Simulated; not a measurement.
# P2Co2Pr, a composed functional: a self-consistent calculation at fixed positions

Program: an electronic-structure code (development build), plane waves with its own PAW datasets. The cell is a crystal's, with a point defect. It was generated, and needn't be a real material.

## Input

Lengths are in Å, energies in eV and positions fractional. Keys for the starting density, mixing and convergence are left out.

```yaml
crystal:
  lattice:
    - [0.009235, 3.962899, 0.071626]
    - [3.955065, 0.009235, -0.018721]
    - [2.004634, 1.900041, -4.8689]
  atoms:
    - { symbol: P, position: [0.743497, 0.258284, 0.512647] }
    - { symbol: Co, position: [0.237808, 0.758965, 0.50421] }
    - { symbol: Co, position: [0.390065, 0.374403, 0.251196] }
    - { symbol: P, position: [0.628613, 0.624815, 0.748714] }
    - { symbol: Pr, position: [0.988842, 0.957526, 0.018748] }
kpoints:
  mp_grid: { grid: [5, 5, 4], shift: [0.0, 0.0, 0.0] }
magnetization:
  spin_polarized: false
scf:
  occupations: { method: tetrahedron }
  lower_state_search: "off"
hamiltonian:
  pseudopotentials: { kind: paw }
  xc: { exchange: pbe, correlation: pbe }
basis:
  ecutwfc: 420
```

## Result

- Free energy: -18699.9409 eV per cell, -3739.9882 eV per atom (its zero depends on the PAW datasets)
- Valence electrons: 57
- k-points at the start of the run: 51
- Spin: not polarised

Electrons near each atom are the smooth valence density's integral over a sphere (radii in Å: P 1.39, Co 1.39, Pr 1.40). The spheres may overlap, only waves up to 11 Å⁻¹ are summed, and the values aren't ionic charges.

| Atom | Electrons |
|---|---|
| P 1 | 4.85 |
| Co 2 | 16.95 |
| Co 3 | 16.99 |
| P 4 | 4.98 |
| Pr 5 | 10.49 |

Long-wave Fourier components of the smooth valence density, as its integral over the cell times exp(-iG·r), in electrons:

| h k l | d, Å | Re | Im |
|---|---|---|---|
| 0 0 1 | 4.893 | -9.43 | -12.1 |
| 1 0 0 | 3.718 | -4.29 | -17.8 |
| 0 1 1 | 3.679 | -5.20 | -2.22 |
| 0 1 0 | 3.655 | -3.95 | 5.21 |
| 1 0 1 | 3.627 | -4.19 | 19.9 |
| 1 1 1 | 2.806 | 4.78 | 0.09 |
| 1 -1 0 | 2.792 | 4.88 | -3.98 |
| 1 0 -1 | 2.563 | 11.4 | 3.06 |
| 0 1 2 | 2.528 | 14.2 | 17.6 |
| 0 1 -1 | 2.505 | 12.3 | -15.9 |
| 1 0 2 | 2.475 | 13.8 | -4.57 |
| 1 -1 -1 | 2.459 | 17.0 | 11.8 |
| 1 1 0 | 2.454 | 16.9 | 11.7 |
| 0 0 2 | 2.446 | 3.67 | -1.54 |

This state isn't known to be the ground state.
